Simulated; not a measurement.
# K3Yb, HSE06: a self-consistent calculation at fixed positions

Program: an electronic-structure code (development build), plane waves with its own PAW datasets. The cell is a known structure type with other elements put in, at an estimated volume. It was generated, and needn't be a real material.

## Input

Lengths are in Å, energies in eV and positions fractional. Keys for the starting density, mixing and convergence are left out.

```yaml
crystal:
  lattice:
    - [5.00189666, 0.0, 0.0]
    - [0.0, 5.00189666, 0.0]
    - [0.0, 0.0, 5.00189666]
  atoms:
    - { symbol: K, position: [0.0, 0.5, 0.5] }
    - { symbol: K, position: [0.5, 0.0, 0.5] }
    - { symbol: K, position: [0.5, 0.5, 0.0] }
    - { symbol: Yb, position: [0.0, 0.0, 0.0], spin: 1.0 }
kpoints:
  mp_grid: { grid: [2, 2, 2], shift: [0, 0, 0] }
magnetization:
  spin_polarized: true
scf:
  occupations: { method: fermi_dirac }
hamiltonian:
  pseudopotentials: { kind: paw }
  xc: hse06
basis:
  ecutwfc: 420
```

## Result

The hybrid ran on the mesh above. Its free energy and density were then corrected to a 4×4×4 mesh, by adding the change that a PBE run showed between the two meshes.

- Free energy: -18405.7831 eV per cell, -4601.4458 eV per atom (its zero depends on the PAW datasets)
- Valence electrons: 51
- k-points at the start of the run: 4
- Spin: collinear
- Total spin moment of the cell: about 0.2 μB

Electrons near each atom are the smooth valence density's integral over a sphere (radii in Å: K 1.40, Yb 1.40). The spheres may overlap, only waves up to 11 Å⁻¹ are summed, and the values aren't ionic charges. The spin moments are the program's own, from other spheres that don't overlap.

| Atom | Electrons | Spin moment, μB |
|---|---|---|
| K 1 | 7.95 | 0.18 |
| K 2 | 7.95 | 0.18 |
| K 3 | 7.95 | 0.18 |
| Yb 4 | 22.13 | 0.16 |

Long-wave Fourier components of the smooth valence density, as its integral over the cell times exp(-iG·r), in electrons:

| h k l | d, Å | Re | Im |
|---|---|---|---|
| 0 0 1 | 5.002 | 13.5 | 0.00 |
| 0 1 0 | 5.002 | 13.5 | 0.00 |
| 1 0 0 | 5.002 | 13.5 | 0.00 |
| 0 1 1 | 3.537 | 12.2 | 0.00 |
| 0 1 -1 | 3.537 | 12.2 | 0.00 |
| 1 0 1 | 3.537 | 12.2 | 0.00 |
| 1 0 -1 | 3.537 | 12.2 | 0.00 |
| 1 1 0 | 3.537 | 12.2 | 0.00 |
| 1 -1 0 | 3.537 | 12.2 | 0.00 |
| 1 1 1 | 2.888 | 30.6 | 0.00 |
| 1 1 -1 | 2.888 | 30.6 | 0.00 |
| 1 -1 1 | 2.888 | 30.6 | 0.00 |
| 1 -1 -1 | 2.888 | 30.6 | 0.00 |
| 0 0 2 | 2.501 | 27.3 | 0.00 |

This state isn't known to be the ground state.
